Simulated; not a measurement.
# ScCoO2, PBE with spin-orbit coupling: a self-consistent calculation at fixed positions

Program: an electronic-structure code (development build), plane waves with its own PAW datasets. The cell is a known structure type with other elements put in, then strained and with its atoms displaced. It was generated, and needn't be a real material.

## Input

Lengths are in Å, energies in eV and positions fractional. Keys for the starting density, mixing and convergence are left out.

```yaml
crystal:
  lattice:
    - [1.491057, 2.586806, 0.040785]
    - [-1.543152, 2.616883, 0.001622]
    - [0.099408, -1.683273, 6.283054]
  atoms:
    - { symbol: Sc, position: [0.997657, 0.968919, 0.999815] }
    - { symbol: Co, position: [0.477669, 0.528485, 0.495438], spin: 3, spin_axis: [0.01528, -0.25875, 0.96582] }
    - { symbol: O, position: [0.153834, 0.088338, 0.326606] }
    - { symbol: O, position: [0.858709, 0.899966, 0.642944] }
kpoints:
  mp_grid: { grid: [7, 7, 3], shift: [0.5, 0.0, 0.5] }
magnetization:
  noncollinear: true
  spin_orbit: true
scf:
  occupations: { method: fermi_dirac }
hamiltonian:
  pseudopotentials: { kind: paw_fr }
  xc: pbe
basis:
  ecutwfc: 420
```

## Result

- Free energy: -8396.8764 eV per cell, -2099.2191 eV per atom (its zero depends on the PAW datasets)
- Energy extrapolated to zero smearing: -8396.8412 eV per cell
- Valence electrons: 40
- k-points at the start of the run: 147
- Spin: spinor wavefunctions, with every site's spin moment under 0.01 μB

Electrons near each atom are the smooth valence density's integral over a sphere (radii in Å: Sc 1.40, Co 1.39, O 0.95). The spheres may overlap, only waves up to 11 Å⁻¹ are summed, and the values aren't ionic charges.

| Atom | Electrons |
|---|---|
| Sc 1 | 9.78 |
| Co 2 | 17.17 |
| O 3 | 5.64 |
| O 4 | 5.63 |

Long-wave Fourier components of the smooth valence density, as its integral over the cell times exp(-iG·r), in electrons:

| h k l | d, Å | Re | Im |
|---|---|---|---|
| 0 0 1 | 6.295 | -12.3 | -1.04 |
| 0 0 2 | 3.147 | 15.7 | 0.02 |
| 0 1 0 | 2.613 | 0.74 | 3.39 |
| 1 0 0 | 2.584 | -1.12 | -1.73 |
| 1 1 -1 | 2.571 | 0.30 | 1.27 |
| 0 1 -1 | 2.555 | 16.7 | -1.31 |
| 1 1 0 | 2.519 | 17.0 | 0.66 |
| 1 0 -1 | 2.485 | 19.1 | 0.97 |
| 1 0 1 | 2.306 | 8.31 | 1.48 |
| 0 1 1 | 2.293 | 8.85 | -1.54 |
| 1 1 -2 | 2.262 | 8.81 | 1.24 |
| 0 1 -2 | 2.180 | -11.1 | 4.15 |
| 1 1 1 | 2.159 | -11.5 | 0.52 |
| 1 0 -2 | 2.110 | -11.6 | 0.64 |

This state isn't known to be the ground state.
